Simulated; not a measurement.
# Re4Co4B4, PBE: a self-consistent calculation at fixed positions

Program: an electronic-structure code (development build), plane waves with its own PAW datasets. The cell is strained, with displaced atoms. It was generated, and needn't be a real material.

## Input

Lengths are in Å, energies in eV and positions fractional. Keys for the starting density, mixing and convergence are left out.

```yaml
crystal:
  lattice:
    - [5.675677, -0.002909, -0.003289]
    - [-0.001659, 3.240072, 0.00435]
    - [-0.003817, 0.008851, 6.58261]
  atoms:
    - { symbol: Re, position: [0.042954, 0.107429, 0.167688] }
    - { symbol: Re, position: [0.478254, 0.761034, 0.701582] }
    - { symbol: Re, position: [0.539217, 0.255502, 0.296655] }
    - { symbol: Re, position: [0.947584, 0.715848, 0.792859] }
    - { symbol: Co, position: [0.105263, 0.263313, 0.563012] }
    - { symbol: Co, position: [0.346215, 0.755956, 0.061313] }
    - { symbol: Co, position: [0.653231, 0.202362, 0.923746] }
    - { symbol: Co, position: [0.865322, 0.741735, 0.455849] }
    - { symbol: B, position: [0.743956, 0.221412, 0.615014] }
    - { symbol: B, position: [0.758764, 0.751172, 0.143938] }
    - { symbol: B, position: [0.277967, 0.27027, 0.848543] }
    - { symbol: B, position: [0.184532, 0.756698, 0.390476] }
kpoints:
  mp_grid: { grid: [3, 6, 3], shift: [0.0, 0.0, 0.5] }
magnetization:
  spin_polarized: false
scf:
  occupations: { method: methfessel_paxton, width: 0.0424 }
  lower_state_search: "off"
hamiltonian:
  pseudopotentials: { kind: paw }
  xc: pbe
basis:
  ecutwfc: 420
```

## Result

- Free energy: -64598.8953 eV per cell, -5383.2413 eV per atom (its zero depends on the PAW datasets)
- Energy extrapolated to zero smearing: -64598.8952 eV per cell
- Valence electrons: 140
- k-points at the start of the run: 28
- Spin: not polarised

Electrons near each atom are the smooth valence density's integral over a sphere (radii in Å: Re 1.40, Co 1.39, B 1.15). The spheres may overlap, only waves up to 11 Å⁻¹ are summed, and the values aren't ionic charges.

| Atom | Electrons |
|---|---|
| Re 1 | 14.26 |
| Re 2 | 14.10 |
| Re 3 | 13.80 |
| Re 4 | 14.13 |
| Co 5 | 18.06 |
| Co 6 | 17.78 |
| Co 7 | 17.88 |
| Co 8 | 18.33 |
| B 9 | 3.41 |
| B 10 | 3.32 |
| B 11 | 3.18 |
| B 12 | 3.40 |

Long-wave Fourier components of the smooth valence density, as its integral over the cell times exp(-iG·r), in electrons:

| h k l | d, Å | Re | Im |
|---|---|---|---|
| 0 0 1 | 6.583 | 0.29 | 4.45 |
| 1 0 0 | 5.676 | 4.80 | 4.36 |
| 1 0 -1 | 4.301 | -16.5 | -4.26 |
| 1 0 1 | 4.296 | -26.2 | -2.84 |
| 0 0 2 | 3.291 | 9.94 | -4.23 |
| 0 1 0 | 3.240 | 8.21 | 3.80 |
| 0 1 1 | 2.910 | 2.78 | -5.04 |
| 0 1 -1 | 2.904 | 12.2 | 5.07 |
| 1 0 -2 | 2.849 | 32.7 | 4.96 |
| 1 0 2 | 2.846 | -18.0 | -6.42 |
| 2 0 0 | 2.838 | 15.3 | -1.03 |
| 1 -1 0 | 2.815 | -1.64 | -0.58 |
| 1 1 0 | 2.813 | 2.61 | 2.26 |
| 2 0 -1 | 2.607 | -11.8 | -1.12 |

This state isn't known to be the ground state.
